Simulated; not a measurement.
# Cu2O4H4C, a composed functional: a self-consistent calculation at fixed positions

Program: an electronic-structure code (development build), plane waves with its own PAW datasets. The cell is a crystal's, with a point defect. It was generated, and needn't be a real material.

## Input

Lengths are in Å, energies in eV and positions fractional. Keys for the starting density, mixing and convergence are left out.

```yaml
crystal:
  lattice:
    - [3.057483, -0.057704, -0.035429]
    - [1.632447, -5.495436, -0.061033]
    - [0.063191, -0.04299, -5.604378]
  atoms:
    - { symbol: Cu, position: [0.184574, 0.635774, 0.749982] }
    - { symbol: Cu, position: [0.819898, 0.366633, 0.24933] }
    - { symbol: O, position: [0.562498, 0.885773, 0.749551] }
    - { symbol: O, position: [0.439848, 0.117404, 0.247235] }
    - { symbol: O, position: [0.805744, 0.397928, 0.799391] }
    - { symbol: O, position: [0.20304, 0.595896, 0.300675] }
    - { symbol: H, position: [0.503952, 0.988402, 0.58406] }
    - { symbol: H, position: [0.485928, 0.014196, 0.088387] }
    - { symbol: H, position: [0.899269, 0.198459, 0.806391] }
    - { symbol: H, position: [0.096447, 0.805795, 0.308633] }
    - { symbol: C, position: [0.975429, 0.930279, 0.078482] }
kpoints:
  mp_grid: { grid: [6, 4, 3], shift: [0.0, 0.0, 0.5] }
magnetization:
  spin_polarized: false
scf:
  occupations: { method: methfessel_paxton, width: 0.1781 }
  lower_state_search: "off"
hamiltonian:
  pseudopotentials: { kind: paw }
  xc: { exchange: pbe, correlation: lda }
total_charge: -1
basis:
  ecutwfc: 420
```

## Result

- Free energy: -15918.7497 eV per cell, -1447.1591 eV per atom (its zero depends on the PAW datasets)
- Energy extrapolated to zero smearing: -15918.7484 eV per cell
- Valence electrons: 71
- k-points at the start of the run: 38
- Spin: not polarised

Electrons near each atom are the smooth valence density's integral over a sphere (radii in Å: Cu 1.40, O 0.95, H 0.66, C 1.06). The spheres may overlap, only waves up to 11 Å⁻¹ are summed, and the values aren't ionic charges.

| Atom | Electrons |
|---|---|
| Cu 1 | 18.77 |
| Cu 2 | 18.83 |
| O 3 | 5.77 |
| O 4 | 5.79 |
| O 5 | 5.78 |
| O 6 | 5.73 |
| H 7 | 0.84 |
| H 8 | 0.94 |
| H 9 | 0.81 |
| H 10 | 0.81 |
| C 11 | 3.48 |

Long-wave Fourier components of the smooth valence density, as its integral over the cell times exp(-iG·r), in electrons:

| h k l | d, Å | Re | Im |
|---|---|---|---|
| 0 0 1 | 5.603 | 3.11 | -1.55 |
| 0 1 0 | 5.463 | -18.6 | 1.36 |
| 0 1 1 | 3.941 | -21.0 | -2.34 |
| 0 1 -1 | 3.883 | 25.7 | -0.56 |
| 1 1 0 | 2.971 | 7.80 | 1.02 |
| 1 0 0 | 2.914 | 8.55 | 0.13 |
| 0 0 2 | 2.801 | -42.8 | 2.83 |
| 0 2 0 | 2.732 | 1.89 | 1.89 |
| 1 1 1 | 2.654 | -12.5 | -2.01 |
| 1 0 1 | 2.604 | 15.8 | 1.71 |
| 1 1 -1 | 2.598 | 15.2 | -1.29 |
| 1 0 -1 | 2.567 | -12.3 | 3.74 |
| 0 1 2 | 2.508 | 18.5 | -5.20 |
| 0 1 -2 | 2.478 | 17.3 | 6.02 |

This state isn't known to be the ground state.
